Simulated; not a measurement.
# O12Ti4Fe4, PBE +U: a self-consistent calculation at fixed positions

Program: an electronic-structure code (development build), plane waves with its own PAW datasets. The cell is a known structure type with other elements put in, at an estimated volume. It was generated, and needn't be a real material.

## Input

Lengths are in Å, energies in eV and positions fractional. Keys for the starting density, mixing and convergence are left out.

```yaml
crystal:
  lattice:
    - [2.50305927, 4.33542971, 0.0]
    - [7.5091778, -4.33542971, 0.0]
    - [0.0, 0.0, 4.22934517]
  atoms:
    - { symbol: O, position: [0.22425, 0.92525, 0.25] }
    - { symbol: O, position: [0.72425, 0.42525, 0.25] }
    - { symbol: O, position: [0.0, 0.8505, 0.75] }
    - { symbol: O, position: [0.5, 0.3505, 0.75] }
    - { symbol: O, position: [0.27575, 0.42525, 0.25] }
    - { symbol: O, position: [0.77575, 0.92525, 0.25] }
    - { symbol: O, position: [0.27575, 0.57475, 0.75] }
    - { symbol: O, position: [0.77575, 0.07475, 0.75] }
    - { symbol: O, position: [0.0, 0.1495, 0.25] }
    - { symbol: O, position: [0.5, 0.6495, 0.25] }
    - { symbol: O, position: [0.22425, 0.07475, 0.75] }
    - { symbol: O, position: [0.72425, 0.57475, 0.75] }
    - { symbol: Ti, position: [0.0, 0.3333, 0.75] }
    - { symbol: Ti, position: [0.5, 0.8333, 0.75] }
    - { symbol: Ti, position: [0.49995, 0.16665, 0.25] }
    - { symbol: Ti, position: [0.99995, 0.66665, 0.25] }
    - { symbol: Fe, position: [0.0, 0.0, 0.0] }
    - { symbol: Fe, position: [0.5, 0.5, 0.0] }
    - { symbol: Fe, position: [0.0, 0.0, 0.5] }
    - { symbol: Fe, position: [0.5, 0.5, 0.5] }
kpoints:
  mp_grid: { grid: [4, 2, 4], shift: [0.5, 0.5, 0.5] }
magnetization:
  spin_polarized: true
scf:
  occupations: { method: fermi_dirac, width: 0.0518 }
hamiltonian:
  pseudopotentials: { kind: paw }
  xc: pbe
  hubbard:
    projectors: all-electron-ortho-atomic
    sites:
      - { species: Fe, l: d, u: 6.31, j: 0.48 }
      - { species: Ti, l: d, u: 4.38, j: 0.54 }
basis:
  ecutwfc: 420
```

## Result

- Free energy: -34685.8700 eV per cell, -1734.2935 eV per atom (its zero depends on the PAW datasets)
- Energy extrapolated to zero smearing: -34685.8700 eV per cell
- Valence electrons: 184
- k-points at the start of the run: 16 (the crystal's symmetry wasn't imposed)
- Spin: collinear
- Total spin moment of the cell: about 0.0 μB

Electrons near each atom are the smooth valence density's integral over a sphere (radii in Å: O 0.95, Ti 1.40, Fe 1.40). The spheres may overlap, only waves up to 11 Å⁻¹ are summed, and the values aren't ionic charges. The spin moments are the program's own, from other spheres that don't overlap.

| Atom | Electrons | Spin moment, μB |
|---|---|---|
| O 1 | 6.00 | 0.03 |
| O 2 | 6.00 | 0.03 |
| O 3 | 6.00 | 0.00 |
| O 4 | 6.00 | 0.00 |
| O 5 | 6.00 | -0.03 |
| O 6 | 6.00 | -0.03 |
| O 7 | 6.00 | 0.03 |
| O 8 | 6.00 | 0.03 |
| O 9 | 6.00 | 0.00 |
| O 10 | 6.00 | 0.00 |
| O 11 | 6.00 | -0.03 |
| O 12 | 6.00 | -0.03 |
| Ti 13 | 10.48 | -1.60 |
| Ti 14 | 10.48 | -1.60 |
| Ti 15 | 10.48 | 1.60 |
| Ti 16 | 10.48 | 1.60 |
| Fe 17 | 21.40 | 1.40 |
| Fe 18 | 21.40 | -1.40 |
| Fe 19 | 21.40 | -1.40 |
| Fe 20 | 21.40 | 1.40 |

Long-wave Fourier components of the smooth valence density, as its integral over the cell times exp(-iG·r), in electrons:

| h k l | d, Å | Re | Im |
|---|---|---|---|
| 1 -1 0 | 4.335 | 53.2 | 0.00 |
| 1 1 0 | 4.335 | 53.2 | -0.01 |
| 0 2 0 | 4.335 | 53.2 | -0.01 |
| 0 1 1 | 3.801 | 0.00 | 0.03 |
| 0 1 -1 | 3.801 | 0.00 | 0.03 |
| 1 -1 1 | 3.027 | -13.4 | 0.00 |
| 1 -1 -1 | 3.027 | 13.4 | 0.00 |
| 1 1 1 | 3.027 | 13.4 | 0.01 |
| 1 1 -1 | 3.027 | -13.4 | -0.01 |
| 0 2 1 | 3.027 | -13.4 | -0.01 |
| 0 2 -1 | 3.027 | 13.4 | 0.01 |
| 1 -2 1 | 2.591 | 0.00 | 0.02 |
| 1 -2 -1 | 2.591 | 0.00 | 0.02 |
| 1 2 1 | 2.591 | 0.00 | -0.02 |

This state isn't known to be the ground state.
